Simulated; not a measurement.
# Ge2Hf2O8, r2SCAN: a self-consistent calculation at fixed positions

Program: an electronic-structure code (development build), plane waves with its own PAW datasets. The cell is disordered. It was generated, and needn't be a real material.

## Input

Lengths are in Å, energies in eV and positions fractional. Keys for the starting density, mixing and convergence are left out.

```yaml
crystal:
  lattice:
    - [4.41982, 0.504514, -0.42631]
    - [0.449174, 5.756185, -1.209549]
    - [0.302298, -0.094491, 5.092412]
  atoms:
    - { symbol: Ge, position: [0.772175, 0.234077, 0.824051] }
    - { symbol: Ge, position: [0.087517, 0.872278, 0.570085] }
    - { symbol: Hf, position: [0.889892, 0.83688, 0.057953] }
    - { symbol: Hf, position: [0.434727, 0.276587, 0.360962] }
    - { symbol: O, position: [0.964691, 0.180872, 0.443409] }
    - { symbol: O, position: [0.340724, 0.665005, 0.790135] }
    - { symbol: O, position: [0.73415, 0.530719, 0.228533] }
    - { symbol: O, position: [0.063113, 0.512379, 0.678632] }
    - { symbol: O, position: [0.370579, 0.915284, 0.032763] }
    - { symbol: O, position: [0.42475, 0.5005, 0.019568] }
    - { symbol: O, position: [0.690264, 0.574301, 0.683568] }
    - { symbol: O, position: [0.077189, 0.419848, 0.038315] }
kpoints:
  mp_grid: { grid: [4, 3, 4], shift: [0.5, 0.5, 0.5] }
magnetization:
  spin_polarized: false
scf:
  occupations: { method: fermi_dirac }
  lower_state_search: "off"
hamiltonian:
  pseudopotentials: { kind: paw }
  xc: r2scan
basis:
  ecutwfc: 500
```

## Result

- Free energy: -44598.3025 eV per cell, -3716.5252 eV per atom (its zero depends on the PAW datasets)
- Energy extrapolated to zero smearing: -44598.2176 eV per cell
- Valence electrons: 128
- k-points at the start of the run: 24
- Spin: not polarised

Electrons near each atom are the smooth valence density's integral over a sphere (radii in Å: Ge 1.40, Hf 1.40, O 0.95). The spheres may overlap, only waves up to 11 Å⁻¹ are summed, and the values aren't ionic charges.

| Atom | Electrons |
|---|---|
| Ge 1 | 13.32 |
| Ge 2 | 13.31 |
| Hf 3 | 23.91 |
| Hf 4 | 23.71 |
| O 5 | 5.72 |
| O 6 | 5.72 |
| O 7 | 5.54 |
| O 8 | 5.68 |
| O 9 | 5.65 |
| O 10 | 5.64 |
| O 11 | 5.65 |
| O 12 | 5.61 |

Long-wave Fourier components of the smooth valence density, as the integral over the cell of the density times exp(-iG·r), in electrons:

| h k l | d, Å | Re | Im |
|---|---|---|---|
| 0 1 0 | 5.639 | -3.83 | -2.50 |
| 0 0 1 | 4.979 | 9.20 | -4.29 |
| 1 0 0 | 4.374 | 9.39 | 6.69 |
| 0 1 -1 | 4.208 | 11.4 | 24.7 |
| 1 1 0 | 3.853 | 14.6 | 26.8 |
| 0 1 1 | 3.388 | -7.76 | 16.9 |
| 1 0 1 | 3.296 | 4.06 | 26.7 |
| 1 1 -1 | 3.280 | -20.1 | -13.6 |
| 1 0 -1 | 3.276 | 10.7 | 3.38 |
| 1 -1 0 | 3.161 | 15.6 | -21.1 |
| 1 1 1 | 2.858 | 8.95 | 20.6 |
| 1 -1 1 | 2.834 | -14.9 | -8.52 |
| 0 2 0 | 2.819 | -18.7 | 22.4 |
| 0 2 -1 | 2.716 | -5.64 | 5.08 |

This state isn't known to be the ground state.
